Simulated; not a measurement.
# OsNaO2, B3LYP5: a self-consistent calculation at fixed positions

Program: an electronic-structure code (development build), plane waves with its own PAW datasets. The cell is a known structure type with other elements put in, then strained and with its atoms displaced. It was generated, and needn't be a real material.

## Input

Lengths are in Å, energies in eV and positions fractional. Keys for the starting density, mixing and convergence are left out.

```yaml
crystal:
  lattice:
    - [1.502765, 2.643955, 0.031964]
    - [-1.441829, 2.608774, 0.036513]
    - [-0.028596, -1.678898, 5.355088]
  atoms:
    - { symbol: Os, position: [0.484515, 0.502621, 0.475131], spin: 2.0 }
    - { symbol: Na, position: [0.00434, 0.017538, 0.006433], spin: 0.0 }
    - { symbol: O, position: [0.270475, 0.143242, 0.744078], spin: 0.0 }
    - { symbol: O, position: [0.767621, 0.652484, 0.298975], spin: 0.0 }
kpoints:
  mp_grid: { grid: [7, 7, 4], shift: [0, 0, 0] }
magnetization:
  spin_polarized: true
scf:
  occupations: { method: fermi_dirac }
hamiltonian:
  pseudopotentials: { kind: paw }
  xc: b3lyp5
basis:
  ecutwfc: 420
```

## Result

- Free energy: -14010.9338 eV per cell, -3502.7335 eV per atom (its zero depends on the PAW datasets)
- Energy extrapolated to zero smearing: -14010.9328 eV per cell
- Valence electrons: 37
- k-points at the start of the run: 99
- Spin: collinear
- Total spin moment of the cell: about 1.0 μB

Electrons near each atom are the smooth valence density's integral over a sphere (radii in Å: Os 1.40, Na 1.40, O 0.95). The spheres may overlap, only waves up to 11 Å⁻¹ are summed, and the values aren't ionic charges. The spin moments are the program's own, from other spheres that don't overlap.

| Atom | Electrons | Spin moment, μB |
|---|---|---|
| Os 1 | 15.62 | 0.41 |
| Na 2 | 8.82 | 0.00 |
| O 3 | 5.73 | 0.08 |
| O 4 | 6.03 | 0.09 |

Long-wave Fourier components of the smooth valence density, as its integral over the cell times exp(-iG·r), in electrons:

| h k l | d, Å | Re | Im |
|---|---|---|---|
| 0 0 1 | 5.377 | -6.83 | -2.02 |
| 0 0 2 | 2.688 | 6.33 | 4.12 |
| 1 1 -1 | 2.580 | -0.52 | 0.71 |
| 1 0 0 | 2.565 | -1.42 | -0.93 |
| 0 1 0 | 2.518 | -1.08 | -0.45 |
| 1 1 0 | 2.516 | 6.75 | -4.20 |
| 1 0 -1 | 2.462 | 5.78 | -0.44 |
| 0 1 -1 | 2.414 | 7.50 | -6.95 |
| 1 0 1 | 2.192 | 17.9 | -0.55 |
| 1 1 -2 | 2.174 | 16.0 | 2.87 |
| 0 1 1 | 2.166 | 17.3 | 3.24 |
| 1 1 1 | 2.063 | 0.99 | -1.81 |
| 1 0 -2 | 2.012 | 2.14 | 1.71 |
| 0 1 -2 | 1.982 | 1.67 | 2.91 |

This state isn't known to be the ground state.
